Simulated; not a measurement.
# K2NaInF6, PBE with spin-orbit coupling: a self-consistent calculation at fixed positions

Program: an electronic-structure code (development build), plane waves with its own PAW datasets. The cell is a known structure type with other elements put in, then strained and with its atoms displaced. It was generated, and needn't be a real material.

## Input

Lengths are in Å, energies in eV and positions fractional. Keys for the starting density, mixing and convergence are left out.

```yaml
crystal:
  lattice:
    - [-0.027149, 4.27764, 4.177828]
    - [4.200538, -0.003056, 4.153735]
    - [4.183964, 4.236973, 0.013518]
  atoms:
    - { symbol: K, position: [0.281336, 0.239843, 0.267654] }
    - { symbol: K, position: [0.750162, 0.745398, 0.775439] }
    - { symbol: Na, position: [0.531905, 0.469769, 0.496051] }
    - { symbol: In, position: [0.02112, 0.952512, 0.997953] }
    - { symbol: F, position: [0.77844, 0.236095, 0.216529] }
    - { symbol: F, position: [0.237762, 0.79328, 0.167053] }
    - { symbol: F, position: [0.240638, 0.751192, 0.739449] }
    - { symbol: F, position: [0.801028, 0.20483, 0.777472] }
    - { symbol: F, position: [0.234994, 0.207024, 0.812378] }
    - { symbol: F, position: [0.790824, 0.796831, 0.209879] }
kpoints:
  mp_grid: { grid: [4, 4, 4], shift: [0.5, 0.0, 0.0] }
magnetization:
  noncollinear: true
  spin_orbit: true
scf:
  occupations: { method: fermi_dirac }
hamiltonian:
  pseudopotentials: { kind: paw_fr }
  xc: pbe
basis:
  ecutwfc: 420
```

## Result

- Free energy: -15015.6569 eV per cell, -1501.5657 eV per atom (its zero depends on the PAW datasets)
- Energy extrapolated to zero smearing: -15015.6569 eV per cell
- Valence electrons: 82
- k-points at the start of the run: 32
- Spin: spinor wavefunctions, with every site's spin moment under 0.01 μB

Electrons near each atom are the smooth valence density's integral over a sphere (radii in Å: K 1.40, Na 1.40, In 1.40, F 0.96). The spheres may overlap, only waves up to 11 Å⁻¹ are summed, and the values aren't ionic charges.

| Atom | Electrons |
|---|---|
| K 1 | 7.81 |
| K 2 | 7.82 |
| Na 3 | 8.42 |
| In 4 | 14.37 |
| F 5 | 6.74 |
| F 6 | 6.96 |
| F 7 | 6.78 |
| F 8 | 6.80 |
| F 9 | 6.77 |
| F 10 | 7.01 |

Long-wave Fourier components of the smooth valence density, as its integral over the cell times exp(-iG·r), in electrons:

| h k l | d, Å | Re | Im |
|---|---|---|---|
| 1 0 0 | 4.893 | 7.39 | -0.24 |
| 0 1 0 | 4.856 | 10.1 | 1.35 |
| 1 1 1 | 4.852 | 8.03 | 1.35 |
| 0 0 1 | 4.831 | 12.0 | 0.57 |
| 1 0 1 | 4.258 | 18.5 | -0.89 |
| 0 1 1 | 4.206 | 16.0 | 4.59 |
| 1 1 0 | 4.159 | 17.8 | 1.45 |
| 1 -1 0 | 3.008 | 13.3 | -5.57 |
| 2 1 1 | 2.989 | 14.5 | 0.12 |
| 1 1 2 | 2.977 | 14.6 | -8.92 |
| 0 1 -1 | 2.962 | 16.6 | 4.89 |
| 1 0 -1 | 2.961 | 13.8 | -3.17 |
| 1 2 1 | 2.954 | 13.2 | 4.11 |
| 2 0 1 | 2.574 | -2.90 | 0.64 |

This state isn't known to be the ground state.
